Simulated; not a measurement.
# GeP2O8Cs, r2SCAN: a self-consistent calculation at fixed positions

Program: an electronic-structure code (development build), plane waves with its own PAW datasets. The cell is a known structure type with other elements put in, then strained and with its atoms displaced. It was generated, and needn't be a real material.

## Input

Lengths are in Å, energies in eV and positions fractional. Keys for the starting density, mixing and convergence are left out.

```yaml
crystal:
  lattice:
    - [4.690744, 0.000108, 0.006915]
    - [-2.345278, 4.048625, -0.013398]
    - [0.013223, -0.02195, 8.941345]
  atoms:
    - { symbol: Ge, position: [0.015924, 0.011608, 0.499913] }
    - { symbol: P, position: [0.337432, 0.674029, 0.686596] }
    - { symbol: P, position: [0.66706, 0.336657, 0.312479] }
    - { symbol: O, position: [0.340468, 0.677065, 0.852065] }
    - { symbol: O, position: [0.654186, 0.339345, 0.149305] }
    - { symbol: O, position: [0.34872, 0.066977, 0.378815] }
    - { symbol: O, position: [0.956549, 0.296451, 0.371401] }
    - { symbol: O, position: [0.7009, 0.66275, 0.371715] }
    - { symbol: O, position: [0.655699, 0.944417, 0.621126] }
    - { symbol: O, position: [0.0657, 0.708488, 0.618474] }
    - { symbol: O, position: [0.298547, 0.358036, 0.626429] }
    - { symbol: Cs, position: [0.997134, 0.000441, 0.001066] }
kpoints:
  mp_grid: { grid: [5, 5, 2], shift: [0.0, 0.5, 0.0] }
magnetization:
  spin_polarized: false
scf:
  occupations: { method: fermi_dirac }
  lower_state_search: "off"
hamiltonian:
  pseudopotentials: { kind: paw }
  xc: r2scan
basis:
  ecutwfc: 500
```

## Result

- Free energy: -16059.5629 eV per cell, -1338.2969 eV per atom (its zero depends on the PAW datasets)
- Energy extrapolated to zero smearing: -16059.4486 eV per cell
- Valence electrons: 81
- k-points at the start of the run: 26
- Spin: not polarised

Electrons near each atom are the smooth valence density's integral over a sphere (radii in Å: Ge 1.40, P 1.39, O 0.95, Cs 1.40). The spheres may overlap, only waves up to 11 Å⁻¹ are summed, and the values aren't ionic charges.

| Atom | Electrons |
|---|---|
| Ge 1 | 14.44 |
| P 2 | 10.71 |
| P 3 | 10.19 |
| O 4 | 5.90 |
| O 5 | 5.93 |
| O 6 | 6.02 |
| O 7 | 5.93 |
| O 8 | 5.92 |
| O 9 | 5.97 |
| O 10 | 6.01 |
| O 11 | 6.01 |
| Cs 12 | 6.70 |

Long-wave Fourier components of the smooth valence density, as its integral over the cell times exp(-iG·r), in electrons:

| h k l | d, Å | Re | Im |
|---|---|---|---|
| 0 0 1 | 8.941 | -26.6 | -0.41 |
| 0 0 2 | 4.471 | 9.79 | -0.07 |
| 1 0 0 | 4.059 | 7.87 | -1.68 |
| 1 -1 0 | 4.059 | 9.84 | 0.39 |
| 0 1 0 | 4.049 | 8.78 | -0.37 |
| 1 -1 1 | 3.703 | -22.7 | -1.35 |
| 1 0 1 | 3.696 | 4.72 | 1.35 |
| 1 0 -1 | 3.696 | -22.7 | 1.80 |
| 0 1 -1 | 3.695 | 5.10 | 0.29 |
| 1 -1 -1 | 3.689 | 4.93 | 0.84 |
| 0 1 1 | 3.681 | -22.9 | 1.00 |
| 1 -1 2 | 3.013 | 12.4 | -0.22 |
| 0 1 -2 | 3.008 | 16.3 | -0.82 |
| 1 0 2 | 3.005 | 16.1 | -1.03 |

This state isn't known to be the ground state.
